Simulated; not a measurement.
# O4Sc2K2, HSE06: a self-consistent calculation at fixed positions

Program: an electronic-structure code (development build), plane waves with its own PAW datasets. The cell is a known structure type with other elements put in, then strained and with its atoms displaced. It was generated, and needn't be a real material.

## Input

Lengths are in Å, energies in eV and positions fractional. Keys for the starting density, mixing and convergence are left out.

```yaml
crystal:
  lattice:
    - [3.200285, -0.075782, 0.013481]
    - [-1.665771, 2.849869, 0.007445]
    - [0.05302, 0.064422, 12.200894]
  atoms:
    - { symbol: O, position: [0.232299, 0.655195, 0.088263] }
    - { symbol: O, position: [0.659656, 0.354848, 0.586089] }
    - { symbol: O, position: [0.353837, 0.692287, 0.416144] }
    - { symbol: O, position: [0.691686, 0.275948, 0.907233] }
    - { symbol: Sc, position: [0.062868, 0.079977, 0.991296] }
    - { symbol: Sc, position: [0.027987, 0.998915, 0.496001] }
    - { symbol: K, position: [0.65689, 0.318877, 0.253713] }
    - { symbol: K, position: [0.390511, 0.736205, 0.753335] }
kpoints:
  mp_grid: { grid: [4, 4, 1], shift: [0, 0, 0] }
magnetization:
  spin_polarized: false
scf:
  occupations: { method: fermi_dirac, width: 0.0701 }
hamiltonian:
  pseudopotentials: { kind: paw }
  xc: hse06
basis:
  ecutwfc: 420
```

## Result

The hybrid ran on the mesh above. Its free energy and density were then corrected to a 7×6×2 mesh, by adding the change that a PBE run showed between the two meshes.

- Free energy: -9629.8988 eV per cell, -1203.7374 eV per atom (its zero depends on the PAW datasets)
- Valence electrons: 64
- k-points at the start of the run: 10
- Spin: not polarised

Electrons near each atom are the smooth valence density's integral over a sphere (radii in Å: O 0.95, Sc 1.40, K 1.40). The spheres may overlap, only waves up to 11 Å⁻¹ are summed, and the values aren't ionic charges.

| Atom | Electrons |
|---|---|
| O 1 | 5.72 |
| O 2 | 5.74 |
| O 3 | 5.78 |
| O 4 | 5.81 |
| Sc 5 | 10.13 |
| Sc 6 | 10.04 |
| K 7 | 7.94 |
| K 8 | 7.96 |

Long-wave Fourier components of the smooth valence density, as the integral over the cell of the density times exp(-iG·r), in electrons:

| h k l | d, Å | Re | Im |
|---|---|---|---|
| 0 0 1 | 12.200 | -0.27 | 0.52 |
| 0 0 2 | 6.100 | 13.8 | 2.10 |
| 0 0 3 | 4.067 | -1.14 | 0.58 |
| 0 0 4 | 3.050 | 11.6 | 0.91 |
| 1 -1 0 | 2.837 | -5.19 | -1.15 |
| 0 1 0 | 2.809 | 1.16 | -2.47 |
| 1 -1 1 | 2.765 | -4.79 | 2.40 |
| 1 -1 -1 | 2.762 | -1.49 | 1.72 |
| 0 1 1 | 2.744 | -0.33 | -1.78 |
| 0 1 -1 | 2.732 | 0.91 | -5.71 |
| 1 0 0 | 2.724 | -1.21 | -2.37 |
| 1 0 1 | 2.666 | 1.76 | -3.56 |
| 1 0 -1 | 2.652 | 4.17 | 0.06 |
| 1 -1 2 | 2.575 | 7.96 | -0.42 |

This state isn't known to be the ground state.
